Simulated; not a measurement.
# Li4Se8Zn2Sn2, PBE: a self-consistent calculation at fixed positions

Program: an electronic-structure code (development build), plane waves with its own PAW datasets. The cell is a crystal's, with a point defect. It was generated, and needn't be a real material.

## Input

Lengths are in Å, energies in eV and positions fractional. Keys for the starting density, mixing and convergence are left out.

```yaml
crystal:
  lattice:
    - [6.480948, 0.218891, 0.09976]
    - [0.230205, 7.439492, -0.04582]
    - [0.117174, -0.054486, 8.466242]
  atoms:
    - { symbol: Li, position: [0.386196, 0.130172, 0.366487] }
    - { symbol: Li, position: [0.870651, 0.859174, 0.848983] }
    - { symbol: Li, position: [0.387645, 0.66013, 0.081838] }
    - { symbol: Li, position: [0.828795, 0.332557, 0.602089] }
    - { symbol: Se, position: [0.347423, 0.663462, 0.617364] }
    - { symbol: Zn, position: [0.886528, 0.312432, 0.130592] }
    - { symbol: Sn, position: [0.860198, 0.852961, 0.369657] }
    - { symbol: Sn, position: [0.329168, 0.175987, 0.863978] }
    - { symbol: Se, position: [0.479491, 0.817025, 0.355066] }
    - { symbol: Zn, position: [0.988105, 0.197286, 0.860913] }
    - { symbol: Se, position: [0.505603, 0.337259, 0.63476] }
    - { symbol: Se, position: [0.97307, 0.649576, 0.085603] }
    - { symbol: Se, position: [0.495599, 0.824505, 0.868341] }
    - { symbol: Se, position: [0.99212, 0.13331, 0.353932] }
    - { symbol: Se, position: [0.987181, 0.6791, 0.597344] }
    - { symbol: Se, position: [0.489951, 0.3348, 0.093296] }
kpoints:
  mp_grid: { grid: [3, 3, 2], shift: [0.0, 0.5, 0.5] }
magnetization:
  spin_polarized: false
scf:
  occupations: { method: cold, width: 0.0212 }
  lower_state_search: "off"
hamiltonian:
  pseudopotentials: { kind: paw }
  xc: pbe
basis:
  ecutwfc: 420
```

## Result

- Free energy: -63261.2206 eV per cell, -3953.8263 eV per atom (its zero depends on the PAW datasets)
- Energy extrapolated to zero smearing: -63261.2206 eV per cell
- Valence electrons: 192
- k-points at the start of the run: 9
- Spin: not polarised

Electrons near each atom are the smooth valence density's integral over a sphere (radii in Å: Li 1.40, Se 1.40, Zn 1.40, Sn 1.40). The spheres may overlap, only waves up to 11 Å⁻¹ are summed, and the values aren't ionic charges.

| Atom | Electrons |
|---|---|
| Li 1 | 2.67 |
| Li 2 | 2.72 |
| Li 3 | 2.87 |
| Li 4 | 2.99 |
| Se 5 | 14.92 |
| Zn 6 | 11.18 |
| Sn 7 | 12.43 |
| Sn 8 | 12.46 |
| Se 9 | 15.07 |
| Zn 10 | 11.42 |
| Se 11 | 15.10 |
| Se 12 | 14.91 |
| Se 13 | 14.98 |
| Se 14 | 15.24 |
| Se 15 | 15.14 |
| Se 16 | 15.04 |

Long-wave Fourier components of the smooth valence density, as the integral over the cell of the density times exp(-iG·r), in electrons:

| h k l | d, Å | Re | Im |
|---|---|---|---|
| 0 0 1 | 8.463 | -1.34 | 2.30 |
| 0 1 0 | 7.427 | -2.20 | 6.38 |
| 1 0 0 | 6.469 | -3.07 | -2.75 |
| 0 1 -1 | 5.622 | -5.20 | -16.4 |
| 0 1 1 | 5.544 | -5.39 | -33.4 |
| 1 0 1 | 5.215 | 18.0 | -19.8 |
| 1 0 -1 | 5.067 | -22.1 | 20.8 |
| 1 1 0 | 5.043 | 5.03 | 0.75 |
| 1 -1 0 | 4.728 | 3.10 | 3.19 |
| 1 1 1 | 4.359 | -22.6 | -10.6 |
| 1 1 -1 | 4.306 | -12.4 | -8.91 |
| 0 0 2 | 4.231 | 3.90 | -2.72 |
| 1 -1 1 | 4.183 | 0.26 | -10.4 |
| 1 -1 -1 | 4.075 | -10.5 | -5.91 |

This state isn't known to be the ground state.
